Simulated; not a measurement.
# KF6HfCs2, a composed functional: a self-consistent calculation at fixed positions

Program: an electronic-structure code (development build), plane waves with its own PAW datasets. The cell is a known structure type with other elements put in, at an estimated volume, with no exact symmetry. It was generated, and needn't be a real material.

## Input

Lengths are in Å, energies in eV and positions fractional. Keys for the starting density, mixing and convergence are left out.

```yaml
crystal:
  lattice:
    - [0.02396785, 4.96151731, 4.90904646]
    - [4.72942498, 0.05070994, 4.88230337]
    - [4.75119095, 4.95654018, 0.02894497]
  atoms:
    - { symbol: K, position: [0.472853, 0.552648, 0.479918] }
    - { symbol: F, position: [0.778223, 0.237419, 0.221734] }
    - { symbol: F, position: [0.218122, 0.805875, 0.217607] }
    - { symbol: F, position: [0.220754, 0.784702, 0.750569] }
    - { symbol: F, position: [0.758387, 0.246474, 0.792931] }
    - { symbol: F, position: [0.281394, 0.187566, 0.766011] }
    - { symbol: F, position: [0.788164, 0.754672, 0.256807] }
    - { symbol: Hf, position: [0.988455, 0.996459, 0.042842] }
    - { symbol: Cs, position: [0.274863, 0.232419, 0.245717] }
    - { symbol: Cs, position: [0.773303, 0.724932, 0.724506] }
kpoints:
  mp_grid: { grid: [3, 3, 3], shift: [0.0, 0.5, 0.0] }
magnetization:
  spin_polarized: false
scf:
  occupations: { method: fermi_dirac }
  lower_state_search: "off"
hamiltonian:
  pseudopotentials: { kind: paw }
  xc: { exchange: slater, correlation: lyp }
basis:
  ecutwfc: 420
```

## Result

- Free energy: -32456.5780 eV per cell, -3245.6578 eV per atom (its zero depends on the PAW datasets)
- Energy extrapolated to zero smearing: -32456.4770 eV per cell
- Valence electrons: 95
- k-points at the start of the run: 14
- Spin: not polarised

Electrons near each atom are the smooth valence density's integral over a sphere (radii in Å: K 1.40, F 0.96, Hf 1.40, Cs 1.40). The spheres may overlap, only waves up to 11 Å⁻¹ are summed, and the values aren't ionic charges.

| Atom | Electrons |
|---|---|
| K 1 | 7.87 |
| F 2 | 6.67 |
| F 3 | 6.67 |
| F 4 | 6.61 |
| F 5 | 6.59 |
| F 6 | 6.59 |
| F 7 | 6.63 |
| Hf 8 | 23.98 |
| Cs 9 | 6.63 |
| Cs 10 | 6.63 |

Long-wave Fourier components of the smooth valence density, as its integral over the cell times exp(-iG·r), in electrons:

| h k l | d, Å | Re | Im |
|---|---|---|---|
| 1 1 1 | 5.634 | 21.7 | -4.02 |
| 1 0 0 | 5.597 | 19.4 | 0.43 |
| 0 0 1 | 5.591 | 18.2 | -6.72 |
| 0 1 0 | 5.557 | 22.3 | 2.71 |
| 1 0 1 | 4.933 | 29.7 | -4.59 |
| 1 1 0 | 4.881 | 30.1 | -0.43 |
| 0 1 1 | 4.728 | 29.4 | -10.4 |
| 2 1 1 | 3.490 | 21.7 | 2.84 |
| 0 1 -1 | 3.450 | 20.4 | -0.13 |
| 1 1 2 | 3.430 | 19.0 | -7.87 |
| 1 -1 0 | 3.397 | 19.4 | -6.38 |
| 1 2 1 | 3.397 | 19.9 | -6.83 |
| 1 0 -1 | 3.395 | 19.0 | 8.57 |
| 2 1 2 | 2.977 | 6.23 | -7.99 |

This state isn't known to be the ground state.
